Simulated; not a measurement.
# KGeS4Sc2, HSE06: a self-consistent calculation at fixed positions

Program: an electronic-structure code (development build), plane waves with its own PAW datasets. The cell is a known structure type with other elements put in, then strained and with its atoms displaced. It was generated, and needn't be a real material.

## Input

Lengths are in Å, energies in eV and positions fractional. Keys for the starting density, mixing and convergence are left out.

```yaml
crystal:
  lattice:
    - [-3.559469, 3.765848, 4.014051]
    - [3.491251, -3.676797, 3.880309]
    - [3.246271, 3.363598, -3.938322]
  atoms:
    - { symbol: K, position: [0.001199, 0.995621, 0.994218] }
    - { symbol: Ge, position: [0.539025, 0.520892, 0.017492] }
    - { symbol: S, position: [0.46718, 0.458315, 0.595659] }
    - { symbol: S, position: [0.536805, 0.157775, 0.013856] }
    - { symbol: S, position: [0.883706, 0.901076, 0.410336] }
    - { symbol: S, position: [0.136255, 0.535062, 0.023738] }
    - { symbol: Sc, position: [0.799917, 0.30916, 0.55109] }
    - { symbol: Sc, position: [0.221244, 0.762289, 0.508927] }
kpoints:
  mp_grid: { grid: [2, 2, 2], shift: [0, 0, 0] }
magnetization:
  spin_polarized: false
scf:
  occupations: { method: fermi_dirac }
hamiltonian:
  pseudopotentials: { kind: paw }
  xc: hse06
basis:
  ecutwfc: 420
```

## Result

The hybrid ran on the mesh above. Its free energy and density were then corrected to a 4×4×4 mesh, by adding the change that a PBE run showed between the two meshes.

- Free energy: -13724.5903 eV per cell, -1715.5738 eV per atom (its zero depends on the PAW datasets)
- Valence electrons: 69
- k-points at the start of the run: 8
- Spin: not polarised

Electrons near each atom are the smooth valence density's integral over a sphere (radii in Å: K 1.40, Ge 1.40, S 1.32, Sc 1.40). The spheres may overlap, only waves up to 11 Å⁻¹ are summed, and the values aren't ionic charges.

| Atom | Electrons |
|---|---|
| K 1 | 7.87 |
| Ge 2 | 13.04 |
| S 3 | 5.38 |
| S 4 | 5.42 |
| S 5 | 5.45 |
| S 6 | 5.44 |
| Sc 7 | 9.47 |
| Sc 8 | 9.45 |

Long-wave Fourier components of the smooth valence density, as its integral over the cell times exp(-iG·r), in electrons:

| h k l | d, Å | Re | Im |
|---|---|---|---|
| 1 0 0 | 5.336 | -2.70 | 2.24 |
| 0 1 -1 | 5.227 | -7.92 | 0.13 |
| 1 0 -1 | 5.155 | -9.16 | 1.23 |
| 1 -1 0 | 5.116 | 4.08 | -4.51 |
| 0 1 0 | 5.076 | -9.98 | 0.97 |
| 0 0 1 | 4.676 | 3.63 | 1.20 |
| 1 1 -1 | 3.946 | -6.21 | -0.94 |
| 1 -1 1 | 3.553 | 19.2 | -2.42 |
| 1 -1 -1 | 3.358 | 18.0 | 3.19 |
| 2 0 -1 | 3.166 | 26.0 | -11.9 |
| 0 2 -1 | 3.085 | 25.4 | -12.5 |
| 2 -1 0 | 3.045 | -7.18 | 8.52 |
| 1 1 0 | 3.020 | 25.8 | 2.08 |
| 1 1 -2 | 3.012 | 25.9 | 6.87 |

This state isn't known to be the ground state.
